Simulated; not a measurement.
# Li2SbZn, a composed functional: a self-consistent calculation at fixed positions

Program: an electronic-structure code (development build), plane waves with its own PAW datasets. The cell is a known structure type with other elements put in, at an estimated volume. It was generated, and needn't be a real material.

## Input

Lengths are in Å, energies in eV and positions fractional. Keys for the starting density, mixing and convergence are left out.

```yaml
crystal:
  lattice:
    - [0.0, 3.346317, 3.346317]
    - [3.346317, 0.0, 3.346317]
    - [3.346317, 3.346317, 0.0]
  atoms:
    - { symbol: Li, position: [0.25, 0.25, 0.25] }
    - { symbol: Li, position: [0.75, 0.75, 0.75] }
    - { symbol: Sb, position: [0.0, 0.0, 0.0] }
    - { symbol: Zn, position: [0.5, 0.5, 0.5] }
kpoints:
  mp_grid: { grid: [3, 3, 3], shift: [0, 0, 0] }
magnetization:
  spin_polarized: false
scf:
  occupations: { method: fermi_dirac }
hamiltonian:
  pseudopotentials: { kind: paw }
  xc:
    exchange: pbe
    correlation: pbe
    exx: [{ coeff: 0.332, omega: 1.188 }, { coeff: 0.064 }]
basis:
  ecutwfc: 420
```

## Result

The hybrid ran on the mesh above. Its free energy and density were then corrected to a 5×5×5 mesh, by adding the change that a PBE run showed between the two meshes.

- Free energy: -10218.7923 eV per cell, -2554.6981 eV per atom (its zero depends on the PAW datasets)
- Valence electrons: 33
- k-points at the start of the run: 4
- Spin: not polarised

Electrons near each atom are the smooth valence density's integral over a sphere (radii in Å: Li 1.40, Sb 1.40, Zn 1.40). The spheres may overlap, only waves up to 11 Å⁻¹ are summed, and the values aren't ionic charges.

| Atom | Electrons |
|---|---|
| Li 1 | 2.70 |
| Li 2 | 2.70 |
| Sb 3 | 13.11 |
| Zn 4 | 10.96 |

Long-wave Fourier components of the smooth valence density, as the integral over the cell of the density times exp(-iG·r), in electrons:

| h k l | d, Å | Re | Im |
|---|---|---|---|
| 0 0 1 | 3.864 | 1.18 | 0.00 |
| 0 1 0 | 3.864 | 1.18 | 0.00 |
| 1 0 0 | 3.864 | 1.18 | 0.00 |
| 1 1 1 | 3.864 | 1.18 | 0.00 |
| 0 1 1 | 3.346 | 14.7 | 0.00 |
| 1 0 1 | 3.346 | 14.7 | 0.00 |
| 1 1 0 | 3.346 | 14.7 | 0.00 |
| 0 1 -1 | 2.366 | 17.5 | 0.00 |
| 1 0 -1 | 2.366 | 17.5 | 0.00 |
| 1 1 2 | 2.366 | 17.5 | 0.00 |
| 1 2 1 | 2.366 | 17.5 | 0.00 |
| 1 -1 0 | 2.366 | 17.5 | 0.00 |
| 2 1 1 | 2.366 | 17.5 | 0.00 |
| 1 1 -1 | 2.018 | -0.61 | 0.00 |

This state isn't known to be the ground state.
